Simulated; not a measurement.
# W6B6Co2, r2SCAN: a self-consistent calculation at fixed positions

Program: an electronic-structure code (development build), plane waves with its own PAW datasets. The cell matches entry 1510898 of the Crystallography Open Database, at 0.993 times its volume per atom.

## Input

Lengths are in Å, energies in eV and positions fractional. Keys for the starting density, mixing and convergence are left out.

```yaml
crystal:
  lattice:
    - [1.58279319, 4.20116112, 0.0]
    - [1.58279319, -4.20116112, 0.0]
    - [0.0, 0.0, -10.70293434]
  atoms:
    - { symbol: W, position: [0.2101, 0.7899, 0.8936] }
    - { symbol: W, position: [0.7899, 0.2101, 0.3936] }
    - { symbol: W, position: [0.7899, 0.2101, 0.1064] }
    - { symbol: W, position: [0.2101, 0.7899, 0.6064] }
    - { symbol: B, position: [0.9071, 0.0929, 0.8864] }
    - { symbol: B, position: [0.0929, 0.9071, 0.3864] }
    - { symbol: B, position: [0.0929, 0.9071, 0.1136] }
    - { symbol: B, position: [0.9071, 0.0929, 0.6136] }
    - { symbol: W, position: [0.5, 0.5, 0.75] }
    - { symbol: W, position: [0.5, 0.5, 0.25] }
    - { symbol: B, position: [0.7953, 0.2047, 0.75] }
    - { symbol: B, position: [0.2047, 0.7953, 0.25] }
    - { symbol: Co, position: [0.5, 0.5, 0.0] }
    - { symbol: Co, position: [0.5, 0.5, 0.5] }
kpoints:
  mp_grid: { grid: [6, 6, 2], shift: [0.0, 0.0, 0.5] }
magnetization:
  spin_polarized: false
scf:
  occupations: { method: fermi_dirac, width: 0.141 }
  lower_state_search: "off"
hamiltonian:
  pseudopotentials: { kind: paw }
  xc: r2scan
basis:
  ecutwfc: 500
```

## Result

- Free energy: -73591.7281 eV per cell, -5256.5520 eV per atom (its zero depends on the PAW datasets)
- Energy extrapolated to zero smearing: -73591.5395 eV per cell
- Valence electrons: 136
- k-points at the start of the run: 13
- Spin: not polarised

Electrons near each atom are the smooth valence density's integral over a sphere (radii in Å: W 1.40, B 1.15, Co 1.39). The spheres may overlap, only waves up to 11 Å⁻¹ are summed, and the values aren't ionic charges.

| Atom | Electrons |
|---|---|
| W 1 | 12.81 |
| W 2 | 12.81 |
| W 3 | 12.81 |
| W 4 | 12.81 |
| B 5 | 3.39 |
| B 6 | 3.39 |
| B 7 | 3.39 |
| B 8 | 3.39 |
| W 9 | 12.93 |
| W 10 | 12.93 |
| B 11 | 3.59 |
| B 12 | 3.59 |
| Co 13 | 17.65 |
| Co 14 | 17.65 |

Long-wave Fourier components of the smooth valence density, as its integral over the cell times exp(-iG·r), in electrons:

| h k l | d, Å | Re | Im |
|---|---|---|---|
| 0 0 2 | 5.351 | 15.3 | 0.00 |
| 1 -1 0 | 4.201 | 13.8 | 0.00 |
| 1 -1 1 | 3.911 | 4.57 | 0.00 |
| 1 -1 -1 | 3.911 | -4.57 | 0.00 |
| 1 -1 2 | 3.304 | 6.66 | 0.00 |
| 1 -1 -2 | 3.304 | 6.66 | 0.00 |
| 0 1 0 | 2.962 | -27.2 | 0.00 |
| 1 0 0 | 2.962 | -27.2 | 0.00 |
| 0 1 1 | 2.855 | -12.3 | 0.00 |
| 0 1 -1 | 2.855 | 12.3 | 0.00 |
| 1 0 1 | 2.855 | 12.3 | 0.00 |
| 1 0 -1 | 2.855 | -12.3 | 0.00 |
| 1 -1 3 | 2.719 | 8.89 | 0.00 |
| 1 -1 -3 | 2.719 | -8.89 | 0.00 |

This state isn't known to be the ground state.
